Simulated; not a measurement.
# O3ClRb, a composed functional: a self-consistent calculation at fixed positions

Program: an electronic-structure code (development build), plane waves with its own PAW datasets. The cell is a crystal's, with a point defect. It was generated, and needn't be a real material.

## Input

Lengths are in Å, energies in eV and positions fractional. Keys for the starting density, mixing and convergence are left out.

```yaml
crystal:
  lattice:
    - [4.46225, -0.024599, 0.051675]
    - [0.348884, 4.384282, 0.025664]
    - [0.422843, 0.357917, 4.366724]
  atoms:
    - { symbol: O, position: [0.615921, 0.603477, 0.138184] }
    - { symbol: O, position: [0.109482, 0.627783, 0.610455] }
    - { symbol: O, position: [0.633962, 0.101889, 0.611413] }
    - { symbol: Cl, position: [0.521693, 0.499815, 0.517538] }
    - { symbol: Rb, position: [0.987931, 0.996733, 0.995536] }
kpoints:
  mp_grid: { grid: [4, 4, 4], shift: [0.0, 0.0, 0.0] }
magnetization:
  spin_polarized: false
scf:
  occupations: { method: fermi_dirac }
  lower_state_search: "off"
hamiltonian:
  pseudopotentials: { kind: paw }
  xc: { exchange: rpbe, correlation: vwn5 }
basis:
  ecutwfc: 420
```

## Result

- Free energy: -6142.0829 eV per cell, -1228.4166 eV per atom (its zero depends on the PAW datasets)
- Energy extrapolated to zero smearing: -6142.0824 eV per cell
- Valence electrons: 34
- k-points at the start of the run: 36
- Spin: not polarised

Electrons near each atom are the smooth valence density's integral over a sphere (radii in Å: O 0.95, Cl 1.28, Rb 1.40). The spheres may overlap, only waves up to 11 Å⁻¹ are summed, and the values aren't ionic charges.

| Atom | Electrons |
|---|---|
| O 1 | 5.57 |
| O 2 | 5.46 |
| O 3 | 5.51 |
| Cl 4 | 6.51 |
| Rb 5 | 7.58 |

Long-wave Fourier components of the smooth valence density, as the integral over the cell of the density times exp(-iG·r), in electrons:

| h k l | d, Å | Re | Im |
|---|---|---|---|
| 1 0 0 | 4.428 | -1.91 | 5.15 |
| 0 1 0 | 4.370 | -2.23 | 3.94 |
| 0 0 1 | 4.360 | -3.27 | 3.42 |
| 1 0 1 | 3.276 | 7.52 | 4.12 |
| 0 1 1 | 3.230 | 7.17 | 4.24 |
| 1 1 0 | 3.215 | 8.15 | 4.55 |
| 1 -1 0 | 3.014 | 2.86 | -0.16 |
| 1 0 -1 | 2.961 | 2.74 | -1.11 |
| 0 1 -1 | 2.960 | 2.81 | -1.35 |
| 1 1 1 | 2.776 | -6.26 | -8.83 |
| 1 -1 1 | 2.489 | 8.69 | -7.41 |
| 1 -1 -1 | 2.470 | 9.44 | 7.45 |
| 1 1 -1 | 2.433 | 9.27 | -6.87 |
| 2 0 0 | 2.214 | 4.85 | -10.3 |

This state isn't known to be the ground state.
